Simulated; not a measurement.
# I6SnRb2, LDA: a self-consistent calculation at fixed positions

Program: an electronic-structure code (development build), plane waves with its own PAW datasets. The cell is a known structure type with other elements put in, at an estimated volume. It was generated, and needn't be a real material.

## Input

Lengths are in Å, energies in eV and positions fractional. Keys for the starting density, mixing and convergence are left out.

```yaml
crystal:
  lattice:
    - [0.0, 5.640899, 5.640899]
    - [5.640899, 0.0, 5.640899]
    - [5.640899, 5.640899, 0.0]
  atoms:
    - { symbol: I, position: [0.74535, 0.25465, 0.25465] }
    - { symbol: I, position: [0.25465, 0.74535, 0.25465] }
    - { symbol: I, position: [0.25465, 0.74535, 0.74535] }
    - { symbol: I, position: [0.74535, 0.25465, 0.74535] }
    - { symbol: I, position: [0.25465, 0.25465, 0.74535] }
    - { symbol: I, position: [0.74535, 0.74535, 0.25465] }
    - { symbol: Sn, position: [0.5, 0.5, 0.5] }
    - { symbol: Rb, position: [0.25, 0.25, 0.25] }
    - { symbol: Rb, position: [0.75, 0.75, 0.75] }
kpoints:
  mp_grid: { grid: [3, 3, 3], shift: [0.0, 0.0, 0.0] }
magnetization:
  spin_polarized: false
scf:
  occupations: { method: fermi_dirac }
  lower_state_search: "off"
hamiltonian:
  pseudopotentials: { kind: paw }
  xc: lda
basis:
  ecutwfc: 420
```

## Result

- Free energy: -56363.6524 eV per cell, -6262.6280 eV per atom (its zero depends on the PAW datasets)
- Energy extrapolated to zero smearing: -56363.6372 eV per cell
- Valence electrons: 134
- k-points at the start of the run: 4
- Spin: not polarised

Electrons near each atom are the smooth valence density's integral over a sphere (radii in Å: I 1.40, Sn 1.40, Rb 1.40). The spheres may overlap, only waves up to 11 Å⁻¹ are summed, and the values aren't ionic charges.

| Atom | Electrons |
|---|---|
| I 1 | 15.13 |
| I 2 | 15.13 |
| I 3 | 15.13 |
| I 4 | 15.13 |
| I 5 | 15.13 |
| I 6 | 15.13 |
| Sn 7 | 12.31 |
| Rb 8 | 7.43 |
| Rb 9 | 7.43 |

Long-wave Fourier components of the smooth valence density, as its integral over the cell times exp(-iG·r), in electrons:

| h k l | d, Å | Re | Im |
|---|---|---|---|
| 0 0 1 | 6.513 | -14.7 | 0.00 |
| 0 1 0 | 6.513 | -14.7 | 0.00 |
| 1 0 0 | 6.513 | -14.7 | 0.00 |
| 1 1 1 | 6.513 | -14.7 | 0.00 |
| 0 1 1 | 5.641 | 26.7 | 0.00 |
| 1 0 1 | 5.641 | 26.7 | 0.00 |
| 1 1 0 | 5.641 | 26.7 | 0.00 |
| 0 1 -1 | 3.989 | -3.96 | 0.00 |
| 1 0 -1 | 3.989 | -3.96 | 0.00 |
| 1 1 2 | 3.989 | -3.96 | 0.00 |
| 1 2 1 | 3.989 | -3.96 | 0.00 |
| 1 -1 0 | 3.989 | -3.96 | 0.00 |
| 2 1 1 | 3.989 | -3.96 | 0.00 |
| 0 1 2 | 3.402 | -8.27 | 0.00 |

This state isn't known to be the ground state.
